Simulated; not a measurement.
# Mg2Co2Be6, PBE: a self-consistent calculation at fixed positions

Program: an electronic-structure code (development build), plane waves with its own PAW datasets. The cell is disordered. It was generated, and needn't be a real material.

## Input

Lengths are in Å, energies in eV and positions fractional. Keys for the starting density, mixing and convergence are left out.

```yaml
crystal:
  lattice:
    - [4.346882, -1.268049, 0.248223]
    - [0.987102, 4.742384, 0.957674]
    - [0.421187, 0.489855, 5.023425]
  atoms:
    - { symbol: Mg, position: [0.928277, 0.563427, 0.477789] }
    - { symbol: Mg, position: [0.059426, 0.100241, 0.2018] }
    - { symbol: Co, position: [0.569215, 0.126931, 0.695916] }
    - { symbol: Co, position: [0.867659, 0.564553, 0.973281] }
    - { symbol: Be, position: [0.025841, 0.994474, 0.680177] }
    - { symbol: Be, position: [0.474006, 0.425735, 0.298408] }
    - { symbol: Be, position: [0.362781, 0.827942, 0.503142] }
    - { symbol: Be, position: [0.567524, 0.106708, 0.137902] }
    - { symbol: Be, position: [0.300065, 0.444993, 0.80631] }
    - { symbol: Be, position: [0.29722, 0.77054, 0.025685] }
kpoints:
  mp_grid: { grid: [4, 4, 4], shift: [0.5, 0.5, 0.5] }
magnetization:
  spin_polarized: false
scf:
  occupations: { method: fermi_dirac }
  lower_state_search: "off"
hamiltonian:
  pseudopotentials: { kind: paw }
  xc: pbe
basis:
  ecutwfc: 420
```

## Result

- Free energy: -14652.7347 eV per cell, -1465.2735 eV per atom (its zero depends on the PAW datasets)
- Energy extrapolated to zero smearing: -14652.6760 eV per cell
- Valence electrons: 66
- k-points at the start of the run: 32
- Spin: not polarised

Electrons near each atom are the smooth valence density's integral over a sphere (radii in Å: Mg 1.40, Co 1.39, Be 1.31). The spheres may overlap, only waves up to 11 Å⁻¹ are summed, and the values aren't ionic charges.

| Atom | Electrons |
|---|---|
| Mg 1 | 9.45 |
| Mg 2 | 9.57 |
| Co 3 | 16.94 |
| Co 4 | 16.85 |
| Be 5 | 2.15 |
| Be 6 | 2.17 |
| Be 7 | 2.32 |
| Be 8 | 2.25 |
| Be 9 | 2.18 |
| Be 10 | 2.27 |

Long-wave Fourier components of the smooth valence density, as its integral over the cell times exp(-iG·r), in electrons:

| h k l | d, Å | Re | Im |
|---|---|---|---|
| 0 0 1 | 4.785 | 4.29 | 7.38 |
| 0 1 0 | 4.682 | -3.55 | -5.84 |
| 1 0 0 | 4.484 | 9.20 | 14.6 |
| 0 1 1 | 4.033 | -3.24 | 6.47 |
| 1 0 1 | 3.515 | -0.28 | -12.1 |
| 1 -1 0 | 3.421 | -15.2 | -21.0 |
| 1 1 0 | 3.082 | -17.6 | 0.99 |
| 1 0 -1 | 3.074 | 15.8 | 18.9 |
| 1 1 1 | 3.033 | -18.2 | -18.2 |
| 1 -1 -1 | 2.965 | -0.63 | 12.5 |
| 0 1 -1 | 2.922 | -10.0 | 1.76 |
| 1 -1 1 | 2.631 | 11.9 | -19.8 |
| 0 1 2 | 2.464 | -34.6 | 3.06 |
| 0 2 1 | 2.421 | 8.68 | -3.03 |

This state isn't known to be the ground state.
